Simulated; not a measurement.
# SnEuAu, PBE: a self-consistent calculation at fixed positions

Program: an electronic-structure code (development build), plane waves with its own PAW datasets. The cell is a known structure type with other elements put in, then strained and with its atoms displaced. It was generated, and needn't be a real material.

## Input

Lengths are in Å, energies in eV and positions fractional. Keys for the starting density, mixing and convergence are left out.

```yaml
crystal:
  lattice:
    - [-0.04906, 3.452651, 3.504972]
    - [3.450028, -0.086318, 3.542231]
    - [3.301144, 3.341025, 0.062566]
  atoms:
    - { symbol: Sn, position: [0.940801, 0.029117, 0.082639] }
    - { symbol: Eu, position: [0.61027, 0.543233, 0.387002] }
    - { symbol: Au, position: [0.242409, 0.206463, 0.281266] }
kpoints:
  mp_grid: { grid: [5, 5, 5], shift: [0.0, 0.0, 0.5] }
magnetization:
  spin_polarized: false
scf:
  occupations: { method: fermi_dirac }
  lower_state_search: "off"
hamiltonian:
  pseudopotentials: { kind: paw }
  xc: pbe
basis:
  ecutwfc: 420
```

## Result

- Free energy: -27934.2282 eV per cell, -9311.4094 eV per atom (its zero depends on the PAW datasets)
- Energy extrapolated to zero smearing: -27933.8152 eV per cell
- Valence electrons: 50
- k-points at the start of the run: 63
- Spin: not polarised

Electrons near each atom are the smooth valence density's integral over a sphere (radii in Å: Sn 1.40, Eu 1.40, Au 1.40). The spheres may overlap, only waves up to 11 Å⁻¹ are summed, and the values aren't ionic charges.

| Atom | Electrons |
|---|---|
| Sn 1 | 12.36 |
| Eu 2 | 14.92 |
| Au 3 | 18.00 |

Long-wave Fourier components of the smooth valence density, as its integral over the cell times exp(-iG·r), in electrons:

| h k l | d, Å | Re | Im |
|---|---|---|---|
| 0 1 0 | 4.082 | 2.32 | -12.6 |
| 1 0 0 | 4.023 | 0.99 | -3.06 |
| 1 1 1 | 3.944 | -3.76 | 13.9 |
| 0 0 1 | 3.850 | -3.05 | -26.3 |
| 1 1 0 | 3.491 | 2.69 | -11.4 |
| 1 0 1 | 3.436 | 6.87 | 0.76 |
| 0 1 1 | 3.395 | 3.59 | -2.29 |
| 1 -1 0 | 2.488 | 22.3 | -1.84 |
| 1 2 1 | 2.470 | 21.3 | -3.48 |
| 2 1 1 | 2.459 | 20.5 | -4.41 |
| 0 1 -1 | 2.438 | 18.9 | -0.09 |
| 1 0 -1 | 2.399 | 14.2 | -0.26 |
| 1 1 2 | 2.348 | 19.8 | -2.07 |
| 1 2 0 | 2.121 | -0.98 | 12.5 |

This state isn't known to be the ground state.
